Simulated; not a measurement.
# Ba3Si2Be2, r2SCAN: a self-consistent calculation at fixed positions

Program: an electronic-structure code (development build), plane waves with its own PAW datasets. The cell is a known structure type with other elements put in, then strained and with its atoms displaced. It was generated, and needn't be a real material.

## Input

Lengths are in Å, energies in eV and positions fractional. Keys for the starting density, mixing and convergence are left out.

```yaml
crystal:
  lattice:
    - [-0.007279, -0.020789, 5.059223]
    - [4.145931, 0.009304, -0.006023]
    - [2.098261, 9.559838, -2.572658]
  atoms:
    - { symbol: Ba, position: [0.000622, 0.517064, 0.997299] }
    - { symbol: Si, position: [0.385138, 0.616983, 0.736445] }
    - { symbol: Si, position: [0.661834, 0.369395, 0.268708] }
    - { symbol: Be, position: [0.427234, 0.045175, 0.868537] }
    - { symbol: Be, position: [0.555418, 0.958103, 0.133013] }
    - { symbol: Ba, position: [0.205767, 0.820064, 0.370381] }
    - { symbol: Ba, position: [0.813463, 0.199113, 0.639634] }
kpoints:
  mp_grid: { grid: [4, 5, 2], shift: [0.0, 0.5, 0.0] }
magnetization:
  spin_polarized: false
scf:
  occupations: { method: fermi_dirac }
  lower_state_search: "off"
hamiltonian:
  pseudopotentials: { kind: paw }
  xc: r2scan
basis:
  ecutwfc: 500
```

## Result

- Free energy: -19359.1080 eV per cell, -2765.5869 eV per atom (its zero depends on the PAW datasets)
- Energy extrapolated to zero smearing: -19359.0542 eV per cell
- Valence electrons: 42
- k-points at the start of the run: 22
- Spin: not polarised

Electrons near each atom are the smooth valence density's integral over a sphere (radii in Å: Ba 1.40, Si 1.40, Be 1.31). The spheres may overlap, only waves up to 11 Å⁻¹ are summed, and the values aren't ionic charges.

| Atom | Electrons |
|---|---|
| Ba 1 | 7.37 |
| Si 2 | 3.20 |
| Si 3 | 3.17 |
| Be 4 | 1.60 |
| Be 5 | 1.57 |
| Ba 6 | 7.39 |
| Ba 7 | 7.40 |

Long-wave Fourier components of the smooth valence density, as its integral over the cell times exp(-iG·r), in electrons:

| h k l | d, Å | Re | Im |
|---|---|---|---|
| 0 0 1 | 9.544 | -1.13 | 0.51 |
| 1 0 -1 | 4.900 | 6.34 | 0.02 |
| 1 0 0 | 4.880 | 4.62 | 0.09 |
| 0 0 2 | 4.772 | -0.71 | 0.48 |
| 0 1 1 | 4.055 | -1.58 | -0.06 |
| 0 1 0 | 4.048 | -2.51 | 0.17 |
| 1 0 -2 | 3.976 | -2.27 | -0.69 |
| 1 0 1 | 3.944 | -1.65 | 0.28 |
| 0 1 2 | 3.481 | -9.63 | 1.39 |
| 0 1 -1 | 3.466 | -9.18 | 0.92 |
| 1 -1 -1 | 3.211 | 5.16 | -0.71 |
| 1 1 0 | 3.202 | 5.15 | -0.87 |
| 0 0 3 | 3.182 | 10.1 | -0.42 |
| 1 0 -3 | 3.060 | 10.9 | -0.13 |

This state isn't known to be the ground state.
